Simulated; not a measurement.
# Na2As4In2Rb4, BLYP: a self-consistent calculation at fixed positions

Program: an electronic-structure code (development build), plane waves with its own PAW datasets. The cell is a known structure type with other elements put in, at an estimated volume, with no exact symmetry. It was generated, and needn't be a real material.

## Input

Lengths are in Å, energies in eV and positions fractional. Keys for the starting density, mixing and convergence are left out.

```yaml
crystal:
  lattice:
    - [0.01906828, -0.01949692, 6.85549948]
    - [6.72540517, -0.00801458, 0.01903462]
    - [3.34412037, 7.62542244, -3.4402052]
  atoms:
    - { symbol: Na, position: [0.19079, 0.065908, 0.947404] }
    - { symbol: Na, position: [0.735997, 0.028701, 0.987254] }
    - { symbol: As, position: [0.587231, 0.579222, 0.241762] }
    - { symbol: As, position: [0.372244, 0.39777, 0.776957] }
    - { symbol: As, position: [0.889142, 0.819644, 0.772231] }
    - { symbol: As, position: [0.058271, 0.170937, 0.173952] }
    - { symbol: In, position: [0.760368, 0.471276, 0.024047] }
    - { symbol: In, position: [0.227748, 0.516462, 0.047055] }
    - { symbol: Rb, position: [0.8262, 0.395189, 0.634937] }
    - { symbol: Rb, position: [0.17885, 0.517627, 0.411082] }
    - { symbol: Rb, position: [0.626429, 0.0872, 0.348395] }
    - { symbol: Rb, position: [0.325131, 0.933083, 0.647216] }
kpoints:
  mp_grid: { grid: [3, 3, 3], shift: [0.0, 0.0, 0.0] }
magnetization:
  spin_polarized: false
scf:
  occupations: { method: fermi_dirac }
  lower_state_search: "off"
hamiltonian:
  pseudopotentials: { kind: paw }
  xc: blyp
basis:
  ecutwfc: 420
```

## Result

- Free energy: -46795.3270 eV per cell, -3899.6106 eV per atom (its zero depends on the PAW datasets)
- Energy extrapolated to zero smearing: -46795.3229 eV per cell
- Valence electrons: 140
- k-points at the start of the run: 14
- Spin: not polarised

Electrons near each atom are the smooth valence density's integral over a sphere (radii in Å: Na 1.40, As 1.40, In 1.40, Rb 1.40). The spheres may overlap, only waves up to 11 Å⁻¹ are summed, and the values aren't ionic charges.

| Atom | Electrons |
|---|---|
| Na 1 | 8.37 |
| Na 2 | 8.36 |
| As 3 | 14.09 |
| As 4 | 14.07 |
| As 5 | 14.01 |
| As 6 | 14.24 |
| In 7 | 11.51 |
| In 8 | 11.52 |
| Rb 9 | 7.52 |
| Rb 10 | 7.53 |
| Rb 11 | 7.52 |
| Rb 12 | 7.48 |

Long-wave Fourier components of the smooth valence density, as its integral over the cell times exp(-iG·r), in electrons:

| h k l | d, Å | Re | Im |
|---|---|---|---|
| 0 0 1 | 7.620 | 30.0 | 1.20 |
| 1 0 -1 | 6.265 | 4.31 | -2.86 |
| 1 0 0 | 6.239 | 4.63 | 0.40 |
| 0 1 0 | 6.158 | -17.4 | -11.3 |
| 0 1 1 | 6.147 | -11.5 | 1.15 |
| 1 1 0 | 4.814 | 4.90 | 0.97 |
| 1 -1 -1 | 4.787 | -1.54 | 0.22 |
| 1 0 -2 | 4.093 | 9.27 | 6.65 |
| 1 1 -1 | 4.080 | 29.0 | 3.61 |
| 1 0 1 | 4.070 | 12.9 | 4.20 |
| 1 1 1 | 4.059 | -21.4 | -9.39 |
| 0 1 -1 | 4.058 | 6.32 | -14.8 |
| 1 -1 -2 | 4.058 | -38.5 | -0.75 |
| 1 -1 0 | 4.050 | 24.8 | 6.20 |

This state isn't known to be the ground state.
